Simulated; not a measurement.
# Ta2O7SrLi2, a composed functional: a self-consistent calculation at fixed positions

Program: an electronic-structure code (development build), plane waves with its own PAW datasets. The cell is disordered. It was generated, and needn't be a real material.

## Input

Lengths are in Å, energies in eV and positions fractional. Keys for the starting density, mixing and convergence are left out.

```yaml
crystal:
  lattice:
    - [4.924603, 0.193794, 0.124269]
    - [-0.101715, 5.298012, 0.029073]
    - [-0.891859, -0.147736, 6.148331]
  atoms:
    - { symbol: Ta, position: [0.556474, 0.639177, 0.158282] }
    - { symbol: Ta, position: [0.09058, 0.936852, 0.34511] }
    - { symbol: O, position: [0.487571, 0.594192, 0.765917] }
    - { symbol: O, position: [0.656989, 0.148204, 0.368763] }
    - { symbol: O, position: [0.428927, 0.178919, 0.134037] }
    - { symbol: O, position: [0.506003, 0.753405, 0.526283] }
    - { symbol: O, position: [0.852273, 0.427374, 0.444915] }
    - { symbol: O, position: [0.091615, 0.650042, 0.848406] }
    - { symbol: Sr, position: [0.716238, 0.055389, 0.82298] }
    - { symbol: O, position: [0.514274, 0.405217, 0.495262] }
    - { symbol: Li, position: [0.056591, 0.395504, 0.121154] }
    - { symbol: Li, position: [0.187683, 0.313162, 0.675559] }
kpoints:
  mp_grid: { grid: [4, 4, 3], shift: [0.0, 0.0, 0.0] }
magnetization:
  spin_polarized: false
scf:
  occupations: { method: gaussian, width: 0.1509 }
  lower_state_search: "off"
hamiltonian:
  pseudopotentials: { kind: paw }
  xc: { exchange: r2scan, correlation: pbesol }
basis:
  ecutwfc: 500
```

## Result

- Free energy: -27853.1071 eV per cell, -2321.0923 eV per atom (its zero depends on the PAW datasets)
- Energy extrapolated to zero smearing: -27853.0607 eV per cell
- Valence electrons: 84
- k-points at the start of the run: 26
- Spin: not polarised

Electrons near each atom are the smooth valence density's integral over a sphere (radii in Å: Ta 1.40, O 0.95, Sr 1.40, Li 1.40). The spheres may overlap, only waves up to 11 Å⁻¹ are summed, and the values aren't ionic charges.

| Atom | Electrons |
|---|---|
| Ta 1 | 10.70 |
| Ta 2 | 10.70 |
| O 3 | 5.48 |
| O 4 | 5.50 |
| O 5 | 5.53 |
| O 6 | 5.52 |
| O 7 | 5.49 |
| O 8 | 5.42 |
| Sr 9 | 8.03 |
| O 10 | 5.48 |
| Li 11 | 2.93 |
| Li 12 | 2.99 |

Long-wave Fourier components of the smooth valence density, as its integral over the cell times exp(-iG·r), in electrons:

| h k l | d, Å | Re | Im |
|---|---|---|---|
| 0 0 1 | 6.170 | -8.54 | -9.40 |
| 0 1 0 | 5.298 | -4.62 | 3.91 |
| 1 0 0 | 4.894 | -15.1 | 5.71 |
| 1 0 -1 | 4.078 | 0.15 | -4.36 |
| 0 1 -1 | 4.046 | 3.16 | 8.35 |
| 0 1 1 | 3.993 | -3.43 | -2.13 |
| 1 0 1 | 3.629 | 0.74 | -2.33 |
| 1 1 0 | 3.628 | 11.7 | -0.59 |
| 1 -1 0 | 3.562 | 2.28 | 1.47 |
| 1 1 -1 | 3.270 | -0.33 | 9.21 |
| 1 -1 -1 | 3.194 | 11.6 | 7.77 |
| 0 0 2 | 3.085 | -3.84 | 7.09 |
| 1 1 1 | 3.002 | -15.8 | 5.16 |
| 1 -1 1 | 2.986 | -11.3 | -0.53 |

This state isn't known to be the ground state.
